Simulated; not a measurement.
# K2Er2S4, r2SCAN +U: a self-consistent calculation at fixed positions

Program: an electronic-structure code (development build), plane waves with its own PAW datasets. The cell matches entry 2020014 of the Crystallography Open Database, at 0.974 times its volume per atom.

## Input

Lengths are in Å, energies in eV and positions fractional. Keys for the starting density, mixing and convergence are left out.

```yaml
crystal:
  lattice:
    - [0.0, 6.85709, 0.0]
    - [3.958946, 0.0, 0.0]
    - [-1.979473, 1.142845, 7.225604]
  atoms:
    - { symbol: K, position: [0.0, 0.0, 0.0] }
    - { symbol: K, position: [0.5, 0.5, 0.0] }
    - { symbol: Er, position: [0.25, 0.25, 0.5], spin: 3.0 }
    - { symbol: Er, position: [0.75, 0.75, 0.5], spin: -3.0 }
    - { symbol: S, position: [0.382965, 0.851105, 0.70221] }
    - { symbol: S, position: [0.882965, 0.351105, 0.70221] }
    - { symbol: S, position: [0.117035, 0.648895, 0.29779] }
    - { symbol: S, position: [0.617035, 0.148895, 0.29779] }
kpoints:
  mp_grid: { grid: [3, 5, 3], shift: [0.5, 0.0, 0.5] }
magnetization:
  spin_polarized: true
scf:
  occupations: { method: fermi_dirac, width: 0.0136 }
hamiltonian:
  pseudopotentials: { kind: paw }
  xc: r2scan
  hubbard:
    projectors: all-electron-ortho-atomic
    sites: [{ species: Er, l: f, u: 4.13, j: 0.46 }]
    double_counting: amf
basis:
  ecutwfc: 500
```

## Result

- Free energy: -30932.0418 eV per cell, -3866.5052 eV per atom (its zero depends on the PAW datasets)
- Energy extrapolated to zero smearing: -30932.0418 eV per cell
- Valence electrons: 86
- k-points at the start of the run: 23
- Spin: collinear
- Total spin moment of the cell: about 0.0 μB

Electrons near each atom are the smooth valence density's integral over a sphere (radii in Å: K 1.40, Er 1.40, S 1.32). The spheres may overlap, only waves up to 11 Å⁻¹ are summed, and the values aren't ionic charges. The spin moments are the program's own, from other spheres that don't overlap.

| Atom | Electrons | Spin moment, μB |
|---|---|---|
| K 1 | 7.87 | 0.00 |
| K 2 | 7.87 | 0.00 |
| Er 3 | 19.78 | 3.01 |
| Er 4 | 19.78 | -3.01 |
| S 5 | 5.46 | -0.01 |
| S 6 | 5.46 | 0.01 |
| S 7 | 5.46 | -0.01 |
| S 8 | 5.46 | 0.01 |

Long-wave Fourier components of the smooth valence density, as its integral over the cell times exp(-iG·r), in electrons:

| h k l | d, Å | Re | Im |
|---|---|---|---|
| 0 0 1 | 7.226 | -30.5 | 0.00 |
| 0 0 2 | 3.613 | 31.8 | 0.00 |
| 1 1 0 | 3.386 | -18.3 | 0.00 |
| 1 -1 1 | 3.386 | -18.3 | 0.00 |
| 2 0 0 | 3.386 | -18.2 | 0.00 |
| 1 1 -1 | 3.269 | 28.9 | 0.00 |
| 1 -1 0 | 3.269 | 28.9 | 0.00 |
| 2 0 1 | 3.269 | 28.9 | 0.00 |
| 1 1 1 | 2.897 | 47.2 | 0.00 |
| 1 -1 2 | 2.897 | 47.2 | 0.00 |
| 2 0 -1 | 2.897 | 47.2 | 0.00 |
| 1 1 -2 | 2.689 | -13.3 | 0.00 |
| 1 -1 -1 | 2.689 | -13.3 | 0.00 |
| 2 0 2 | 2.689 | -13.3 | 0.00 |

This state isn't known to be the ground state. An open f shell has many self-consistent states, and a run often ends in a higher one.
